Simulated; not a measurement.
# GaSb, r2SCAN: a self-consistent calculation at fixed positions

Program: an electronic-structure code (development build), plane waves with its own PAW datasets. The cell is a known structure type with other elements put in, then strained and with its atoms displaced. It was generated, and needn't be a real material.

## Input

Lengths are in Å, energies in eV and positions fractional. Keys for the starting density, mixing and convergence are left out.

```yaml
crystal:
  lattice:
    - [0.044389, 2.681579, 2.826562]
    - [2.809999, 0.03145, 2.839502]
    - [2.907606, 2.792125, -0.066157]
  atoms:
    - { symbol: Ga, position: [0.009373, 0.01811, 0.984878] }
    - { symbol: Sb, position: [0.469181, 0.542899, 0.52078] }
kpoints:
  mp_grid: { grid: [6, 6, 5], shift: [0.5, 0.0, 0.0] }
magnetization:
  spin_polarized: false
scf:
  occupations: { method: fermi_dirac }
  lower_state_search: "off"
hamiltonian:
  pseudopotentials: { kind: paw }
  xc: r2scan
basis:
  ecutwfc: 500
```

## Result

- Free energy: -10289.1625 eV per cell, -5144.5813 eV per atom (its zero depends on the PAW datasets)
- Energy extrapolated to zero smearing: -10289.1454 eV per cell
- Valence electrons: 28
- k-points at the start of the run: 90
- Spin: not polarised

Electrons near each atom are the smooth valence density's integral over a sphere (radii in Å: Ga 1.40, Sb 1.40). The spheres may overlap, only waves up to 11 Å⁻¹ are summed, and the values aren't ionic charges.

| Atom | Electrons |
|---|---|
| Ga 1 | 12.03 |
| Sb 2 | 13.17 |

Long-wave Fourier components of the smooth valence density, as its integral over the cell times exp(-iG·r), in electrons:

| h k l | d, Å | Re | Im |
|---|---|---|---|
| 0 0 1 | 3.346 | -0.03 | 2.18 |
| 1 1 1 | 3.244 | 0.18 | 1.21 |
| 0 1 0 | 3.194 | 0.33 | 1.42 |
| 1 0 0 | 3.171 | 0.23 | -2.34 |
| 1 1 0 | 2.865 | 17.2 | -2.17 |
| 0 1 1 | 2.833 | 16.5 | -3.44 |
| 1 0 1 | 2.718 | 16.7 | 0.82 |
| 1 0 -1 | 2.033 | 12.6 | 0.81 |
| 1 1 2 | 2.013 | 12.5 | -1.81 |
| 0 1 -1 | 2.000 | 12.5 | -2.24 |
| 1 2 1 | 1.997 | 12.0 | -3.98 |
| 2 1 1 | 1.945 | 12.3 | -1.00 |
| 1 -1 0 | 1.913 | 11.6 | 2.82 |
| 1 1 -1 | 1.748 | 1.08 | -1.93 |

This state isn't known to be the ground state.
